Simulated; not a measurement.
# F14I2, PBE: a self-consistent calculation at fixed positions

Program: an electronic-structure code (development build), plane waves with its own PAW datasets. The cell is a slab in vacuum. It was generated, and needn't be a real material.

## Input

Lengths are in Å, energies in eV and positions fractional. Keys for the starting density, mixing and convergence are left out.

```yaml
crystal:
  lattice:
    - [5.494702, 0.0, 0.0]
    - [-1.889964, -5.078482, 0.0]
    - [0.0, 0.0, 25.4581822]
  atoms:
    - { symbol: F, position: [0.327773, 0.133062, 0.61852186] }
    - { symbol: F, position: [0.172974, 0.306131, 0.66611913] }
    - { symbol: F, position: [0.834332, 0.653128, 0.48983314] }
    - { symbol: F, position: [0.65122, 0.834638, 0.43827671] }
    - { symbol: I, position: [0.999544, 0.970643, 0.64420648] }
    - { symbol: I, position: [0.497473, 0.485459, 0.46730638] }
    - { symbol: F, position: [0.166026, 0.91761, 0.34899761] }
    - { symbol: F, position: [0.920089, 0.140696, 0.58427225] }
    - { symbol: F, position: [0.666814, 0.410238, 0.40824152] }
    - { symbol: F, position: [0.404843, 0.644256, 0.52510972] }
    - { symbol: F, position: [0.303608, 0.277624, 0.64195203] }
    - { symbol: F, position: [0.791418, 0.784999, 0.46923454] }
    - { symbol: F, position: [0.236614, 0.91197, 0.60094572] }
    - { symbol: F, position: [0.930272, 0.256364, 0.33388087] }
    - { symbol: F, position: [0.752611, 0.421723, 0.50847547] }
    - { symbol: F, position: [0.428885, 0.753625, 0.42524129] }
kpoints:
  mp_grid: { grid: [4, 4, 1], shift: [0.0, 0.5, 0.0] }
magnetization:
  spin_polarized: false
scf:
  occupations: { method: fermi_dirac }
  lower_state_search: "off"
hamiltonian:
  pseudopotentials: { kind: paw }
  xc: pbe
efield:
  axis: 3
  dipole_correction: true
  amplitude: -0.084
basis:
  ecutwfc: 420
```

## Result

- Free energy: -26208.1551 eV per cell, -1638.0097 eV per atom (its zero depends on the PAW datasets)
- Energy extrapolated to zero smearing: -26207.9168 eV per cell
- Valence electrons: 132
- k-points at the start of the run: 8
- Spin: not polarised

Electrons near each atom are the smooth valence density's integral over a sphere (radii in Å: F 0.96, I 1.40). The spheres may overlap, only waves up to 11 Å⁻¹ are summed, and the values aren't ionic charges.

| Atom | Electrons |
|---|---|
| F 1 | 9.24 |
| F 2 | 8.52 |
| F 3 | 9.41 |
| F 4 | 8.33 |
| I 5 | 16.88 |
| I 6 | 16.91 |
| F 7 | 6.38 |
| F 8 | 6.73 |
| F 9 | 6.70 |
| F 10 | 6.77 |
| F 11 | 10.13 |
| F 12 | 9.62 |
| F 13 | 7.54 |
| F 14 | 6.35 |
| F 15 | 7.35 |
| F 16 | 7.40 |

Long-wave Fourier components of the smooth valence density, as its integral over the cell times exp(-iG·r), in electrons:

| h k l | d, Å | Re | Im |
|---|---|---|---|
| 0 0 1 | 25.458 | -105 | 11.9 |
| 0 0 2 | 12.729 | 44.5 | -11.7 |
| 0 0 3 | 8.486 | 6.74 | -3.04 |
| 0 0 4 | 6.364 | -19.8 | 23.6 |
| 1 0 0 | 5.150 | 0.71 | -0.71 |
| 0 0 5 | 5.092 | 0.36 | -37.5 |
| 0 1 0 | 5.079 | 2.21 | 1.62 |
| 1 0 1 | 5.047 | 26.1 | 6.13 |
| 1 0 -1 | 5.047 | -10.1 | -18.6 |
| 0 1 1 | 4.980 | 17.3 | 7.07 |
| 0 1 -1 | 4.980 | -6.15 | -23.2 |
| 1 0 2 | 4.774 | -50.4 | 0.57 |
| 1 0 -2 | 4.774 | 0.35 | 41.7 |
| 0 1 2 | 4.717 | -41.0 | -2.49 |

This state isn't known to be the ground state.
